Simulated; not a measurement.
# Bi4Pb2CdS9, PBE: a self-consistent calculation at fixed positions

Program: an electronic-structure code (development build), plane waves with its own PAW datasets. The cell is strained, with displaced atoms. It was generated, and needn't be a real material.

## Input

Lengths are in Å, energies in eV and positions fractional. Keys for the starting density, mixing and convergence are left out.

```yaml
crystal:
  lattice:
    - [-0.016107, 3.837944, 0.029543]
    - [6.857177, -1.945387, -0.037996]
    - [2.756824, -0.120373, -15.064664]
  atoms:
    - { symbol: Bi, position: [0.787918, 0.501159, 0.877235] }
    - { symbol: Bi, position: [0.20018, 0.473589, 0.137346] }
    - { symbol: Bi, position: [0.299019, 0.712588, 0.569342] }
    - { symbol: Bi, position: [0.618637, 0.285678, 0.430785] }
    - { symbol: Pb, position: [0.105143, 0.090103, 0.67069] }
    - { symbol: Pb, position: [0.985361, 0.889914, 0.310243] }
    - { symbol: Cd, position: [0.986173, 0.007833, 0.002163] }
    - { symbol: S, position: [0.622325, 0.23366, 0.043088] }
    - { symbol: S, position: [0.357569, 0.719371, 0.954139] }
    - { symbol: S, position: [0.143241, 0.250193, 0.854898] }
    - { symbol: S, position: [0.935249, 0.803083, 0.141749] }
    - { symbol: S, position: [0.993007, 0.998559, 0.508523] }
    - { symbol: S, position: [0.673997, 0.382347, 0.62395] }
    - { symbol: S, position: [0.271341, 0.573878, 0.378741] }
    - { symbol: S, position: [0.469553, 0.846687, 0.728255] }
    - { symbol: S, position: [0.610463, 0.1719, 0.273467] }
kpoints:
  mp_grid: { grid: [5, 3, 2], shift: [0.0, 0.0, 0.0] }
magnetization:
  spin_polarized: false
scf:
  occupations: { method: fermi_dirac }
  lower_state_search: "off"
hamiltonian:
  pseudopotentials: { kind: paw }
  xc: pbe
basis:
  ecutwfc: 420
```

## Result

- Free energy: -89775.8638 eV per cell, -5610.9915 eV per atom (its zero depends on the PAW datasets)
- Energy extrapolated to zero smearing: -89775.8403 eV per cell
- Valence electrons: 162
- k-points at the start of the run: 16
- Spin: not polarised

Electrons near each atom are the smooth valence density's integral over a sphere (radii in Å: Bi 1.40, Pb 1.40, Cd 1.40, S 1.32). The spheres may overlap, only waves up to 11 Å⁻¹ are summed, and the values aren't ionic charges.

| Atom | Electrons |
|---|---|
| Bi 1 | 12.68 |
| Bi 2 | 12.51 |
| Bi 3 | 12.65 |
| Bi 4 | 12.68 |
| Pb 5 | 12.09 |
| Pb 6 | 11.97 |
| Cd 7 | 18.81 |
| S 8 | 5.26 |
| S 9 | 5.22 |
| S 10 | 5.34 |
| S 11 | 5.31 |
| S 12 | 5.39 |
| S 13 | 5.25 |
| S 14 | 5.26 |
| S 15 | 5.30 |
| S 16 | 5.29 |

Long-wave Fourier components of the smooth valence density, as its integral over the cell times exp(-iG·r), in electrons:

| h k l | d, Å | Re | Im |
|---|---|---|---|
| 0 0 1 | 15.054 | 4.30 | -1.24 |
| 0 0 2 | 7.527 | 20.1 | -2.59 |
| 0 1 0 | 6.733 | 9.56 | -3.51 |
| 0 1 1 | 6.615 | -0.28 | -1.03 |
| 0 1 -1 | 5.765 | -1.96 | -1.34 |
| 0 1 2 | 5.549 | 9.68 | -8.35 |
| 0 0 3 | 5.018 | 17.3 | 5.88 |
| 0 1 -2 | 4.615 | -2.87 | 3.87 |
| 0 1 3 | 4.431 | 23.9 | -0.95 |
| 0 0 4 | 3.764 | -10.8 | 1.05 |
| 0 1 -3 | 3.711 | 52.6 | 1.30 |
| 1 -1 0 | 3.696 | 10.8 | -5.74 |
| 1 0 0 | 3.686 | 22.2 | -6.02 |
| 1 -1 -1 | 3.644 | 14.4 | 6.23 |

This state isn't known to be the ground state.
